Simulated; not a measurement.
# Te2GeCl6, PBE: a self-consistent calculation at fixed positions

Program: an electronic-structure code (development build), plane waves with its own PAW datasets. The cell is a known structure type with other elements put in, then strained and with its atoms displaced. It was generated, and needn't be a real material.

## Input

Lengths are in Å, energies in eV and positions fractional. Keys for the starting density, mixing and convergence are left out.

```yaml
crystal:
  lattice:
    - [0.042696, 4.990673, 4.928223]
    - [4.959414, 0.029535, 4.941384]
    - [4.909714, 4.954135, 0.079235]
  atoms:
    - { symbol: Te, position: [0.257071, 0.254765, 0.250823] }
    - { symbol: Te, position: [0.751115, 0.753427, 0.746927] }
    - { symbol: Ge, position: [0.99647, 0.997943, 0.01152] }
    - { symbol: Cl, position: [0.774818, 0.234451, 0.221119] }
    - { symbol: Cl, position: [0.23078, 0.776171, 0.231079] }
    - { symbol: Cl, position: [0.226304, 0.777087, 0.775081] }
    - { symbol: Cl, position: [0.766295, 0.229713, 0.774689] }
    - { symbol: Cl, position: [0.224032, 0.231672, 0.772422] }
    - { symbol: Cl, position: [0.770745, 0.779434, 0.234331] }
kpoints:
  mp_grid: { grid: [3, 3, 3], shift: [0.5, 0.0, 0.5] }
magnetization:
  spin_polarized: false
scf:
  occupations: { method: fermi_dirac }
  lower_state_search: "off"
hamiltonian:
  pseudopotentials: { kind: paw }
  xc: pbe
basis:
  ecutwfc: 420
```

## Result

- Free energy: -24732.2496 eV per cell, -2748.0277 eV per atom (its zero depends on the PAW datasets)
- Energy extrapolated to zero smearing: -24732.0446 eV per cell
- Valence electrons: 88
- k-points at the start of the run: 14
- Spin: not polarised

Electrons near each atom are the smooth valence density's integral over a sphere (radii in Å: Te 1.40, Ge 1.40, Cl 1.28). The spheres may overlap, only waves up to 11 Å⁻¹ are summed, and the values aren't ionic charges.

| Atom | Electrons |
|---|---|
| Te 1 | 13.72 |
| Te 2 | 13.72 |
| Ge 3 | 13.57 |
| Cl 4 | 6.22 |
| Cl 5 | 6.18 |
| Cl 6 | 6.19 |
| Cl 7 | 6.16 |
| Cl 8 | 6.18 |
| Cl 9 | 6.23 |

Long-wave Fourier components of the smooth valence density, as its integral over the cell times exp(-iG·r), in electrons:

| h k l | d, Å | Re | Im |
|---|---|---|---|
| 1 1 1 | 5.742 | 18.1 | -0.66 |
| 0 1 0 | 5.696 | 17.0 | -0.01 |
| 1 0 0 | 5.675 | 16.4 | 0.31 |
| 0 0 1 | 5.619 | 16.7 | -0.89 |
| 1 0 1 | 4.957 | -2.53 | 0.01 |
| 0 1 1 | 4.913 | -2.37 | -0.97 |
| 1 1 0 | 4.894 | -2.33 | 1.37 |
| 2 1 1 | 3.506 | 23.2 | -1.54 |
| 1 2 1 | 3.500 | 23.4 | -0.98 |
| 1 -1 0 | 3.492 | 23.3 | 0.03 |
| 1 1 2 | 3.487 | 23.2 | -1.92 |
| 0 1 -1 | 3.460 | 23.2 | -0.07 |
| 1 0 -1 | 3.435 | 23.2 | 0.34 |
| 2 1 2 | 2.998 | 8.42 | -0.75 |

This state isn't known to be the ground state.
